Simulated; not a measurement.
# Se8Cu4Sm4, r2SCAN +U: a self-consistent calculation at fixed positions

Program: an electronic-structure code (development build), plane waves with its own PAW datasets. The cell is strained, with displaced atoms. It was generated, and needn't be a real material.

## Input

Lengths are in Å, energies in eV and positions fractional. Keys for the starting density, mixing and convergence are left out.

```yaml
crystal:
  lattice:
    - [6.702865, -0.01911, -0.01045]
    - [-0.021165, 7.422013, 0.003243]
    - [-0.891914, 0.005594, 7.037536]
  atoms:
    - { symbol: Se, position: [0.096923, 0.389439, 0.289522] }
    - { symbol: Se, position: [0.899477, 0.882907, 0.211983] }
    - { symbol: Se, position: [0.908711, 0.611589, 0.710404] }
    - { symbol: Se, position: [0.097656, 0.108686, 0.782306] }
    - { symbol: Cu, position: [0.068615, 0.659041, 0.051286] }
    - { symbol: Cu, position: [0.929617, 0.162254, 0.443551] }
    - { symbol: Cu, position: [0.922309, 0.337736, 0.947105] }
    - { symbol: Cu, position: [0.080997, 0.847812, 0.553134] }
    - { symbol: Sm, position: [0.30339, 0.04247, 0.194709] }
    - { symbol: Sm, position: [0.692179, 0.551798, 0.304825] }
    - { symbol: Sm, position: [0.697073, 0.962385, 0.79805] }
    - { symbol: Sm, position: [0.30493, 0.451683, 0.696681] }
    - { symbol: Se, position: [0.572436, 0.27282, 0.997311] }
    - { symbol: Se, position: [0.428281, 0.780037, 0.498999] }
    - { symbol: Se, position: [0.422447, 0.722487, 0.000755] }
    - { symbol: Se, position: [0.585588, 0.233305, 0.49867] }
kpoints:
  mp_grid: { grid: [3, 3, 3], shift: [0.5, 0.0, 0.5] }
magnetization:
  spin_polarized: false
scf:
  occupations: { method: fermi_dirac }
hamiltonian:
  pseudopotentials: { kind: paw }
  xc: r2scan
  hubbard:
    projectors: all-electron-ortho-atomic
    sites:
      - { species: Cu, l: d, u_eff: 2.57 }
      - { species: Sm, l: f, u_eff: 5.1 }
basis:
  ecutwfc: 500
```

## Result

- Free energy: -103377.8802 eV per cell, -6461.1175 eV per atom (its zero depends on the PAW datasets)
- Energy extrapolated to zero smearing: -103377.6776 eV per cell
- Valence electrons: 268
- k-points at the start of the run: 14
- Spin: not polarised

Electrons near each atom are the smooth valence density's integral over a sphere (radii in Å: Se 1.40, Cu 1.40, Sm 1.40). The spheres may overlap, only waves up to 11 Å⁻¹ are summed, and the values aren't ionic charges.

| Atom | Electrons |
|---|---|
| Se 1 | 15.17 |
| Se 2 | 15.17 |
| Se 3 | 15.17 |
| Se 4 | 15.19 |
| Cu 5 | 18.56 |
| Cu 6 | 18.60 |
| Cu 7 | 18.53 |
| Cu 8 | 18.56 |
| Sm 9 | 13.69 |
| Sm 10 | 13.70 |
| Sm 11 | 13.71 |
| Sm 12 | 13.69 |
| Se 13 | 15.17 |
| Se 14 | 15.18 |
| Se 15 | 15.16 |
| Se 16 | 15.18 |

Eigenvalues of the Hubbard occupation matrices (for one spin):

- Cu 5 3d: 0.96 0.98 0.98 0.99 0.99
- Cu 6 3d: 0.96 0.98 0.98 0.99 0.99
- Cu 7 3d: 0.97 0.98 0.98 0.99 0.99
- Cu 8 3d: 0.96 0.98 0.98 0.99 0.99
- Sm 9 4f: 0.00 0.01 0.01 0.01 0.83 0.99 0.99
- Sm 10 4f: 0.00 0.01 0.01 0.01 0.81 0.99 0.99
- Sm 11 4f: 0.00 0.01 0.01 0.01 0.82 0.99 0.99
- Sm 12 4f: 0.00 0.01 0.01 0.01 0.82 0.99 0.99

Long-wave Fourier components of the smooth valence density, as the integral over the cell of the density times exp(-iG·r), in electrons:

| h k l | d, Å | Re | Im |
|---|---|---|---|
| 0 1 0 | 7.422 | 0.57 | -0.52 |
| 0 0 1 | 7.036 | -0.99 | 0.14 |
| 1 0 0 | 6.648 | 41.4 | 0.27 |
| 1 0 -1 | 5.172 | -1.16 | -0.02 |
| 0 1 1 | 5.108 | -16.4 | 1.32 |
| 0 1 -1 | 5.104 | -19.7 | -0.34 |
| 1 -1 0 | 4.966 | -17.5 | -0.61 |
| 1 1 0 | 4.939 | 18.4 | -1.34 |
| 1 0 1 | 4.552 | 0.42 | 0.42 |
| 1 -1 -1 | 4.253 | -9.81 | -0.04 |
| 1 1 -1 | 4.234 | -7.86 | 1.30 |
| 1 -1 1 | 3.886 | -28.7 | -2.07 |
| 1 1 1 | 3.875 | -30.7 | 4.53 |
| 0 2 0 | 3.711 | -30.3 | 1.05 |

This state isn't known to be the ground state. Spin polarisation was switched off, and a magnetic state may lie much lower.
